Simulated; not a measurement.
# Bi2Mg2Ba, a composed functional: a self-consistent calculation at fixed positions

Program: an electronic-structure code (development build), plane waves with its own PAW datasets. The cell is strained, with displaced atoms. It was generated, and needn't be a real material.

## Input

Lengths are in Å, energies in eV and positions fractional. Keys for the starting density, mixing and convergence are left out.

```yaml
crystal:
  lattice:
    - [2.350202, 4.073103, 0.00566]
    - [-2.364959, 4.081623, 0.009229]
    - [-0.006037, 0.01454, 7.980613]
  atoms:
    - { symbol: Bi, position: [0.340694, 0.321084, 0.262121] }
    - { symbol: Bi, position: [0.667488, 0.668533, 0.738254] }
    - { symbol: Mg, position: [0.351509, 0.318527, 0.630722] }
    - { symbol: Mg, position: [0.675274, 0.6489, 0.379079] }
    - { symbol: Ba, position: [0.005143, 0.994472, 0.001] }
kpoints:
  mp_grid: { grid: [5, 5, 3], shift: [0.5, 0.5, 0.0] }
magnetization:
  spin_polarized: false
scf:
  occupations: { method: fermi_dirac }
  lower_state_search: "off"
hamiltonian:
  pseudopotentials: { kind: paw }
  xc:
    exchange: { pbe: { weight: 1.0, kappa: 0.581, mu: 0.1603 } }
    correlation: { pbe: { weight: 1.0, beta: 0.0552 } }
basis:
  ecutwfc: 420
```

## Result

- Free energy: -34315.0755 eV per cell, -6863.0151 eV per atom (its zero depends on the PAW datasets)
- Energy extrapolated to zero smearing: -34315.0745 eV per cell
- Valence electrons: 60
- k-points at the start of the run: 38
- Spin: not polarised

Electrons near each atom are the smooth valence density's integral over a sphere (radii in Å: Bi 1.40, Mg 1.40, Ba 1.40). The spheres may overlap, only waves up to 11 Å⁻¹ are summed, and the values aren't ionic charges.

| Atom | Electrons |
|---|---|
| Bi 1 | 13.08 |
| Bi 2 | 13.10 |
| Mg 3 | 8.94 |
| Mg 4 | 8.93 |
| Ba 5 | 7.40 |

Long-wave Fourier components of the smooth valence density, as the integral over the cell of the density times exp(-iG·r), in electrons:

| h k l | d, Å | Re | Im |
|---|---|---|---|
| 0 0 1 | 7.981 | -6.81 | 0.34 |
| 0 1 0 | 4.088 | -12.4 | -0.95 |
| 1 1 0 | 4.077 | -13.0 | -0.20 |
| 1 0 0 | 4.075 | -13.8 | 0.81 |
| 0 0 2 | 3.990 | -15.3 | 0.00 |
| 0 1 1 | 3.643 | 3.11 | 0.67 |
| 1 1 1 | 3.636 | 17.0 | 0.14 |
| 0 1 -1 | 3.634 | 18.3 | 0.26 |
| 1 0 1 | 3.630 | 3.82 | -1.47 |
| 1 0 -1 | 3.629 | 18.0 | -0.34 |
| 1 1 -1 | 3.626 | 3.66 | 0.63 |
| 0 1 2 | 2.860 | 0.08 | -0.15 |
| 1 1 2 | 2.857 | 21.2 | -0.53 |
| 1 0 2 | 2.852 | 1.07 | 1.30 |

This state isn't known to be the ground state.
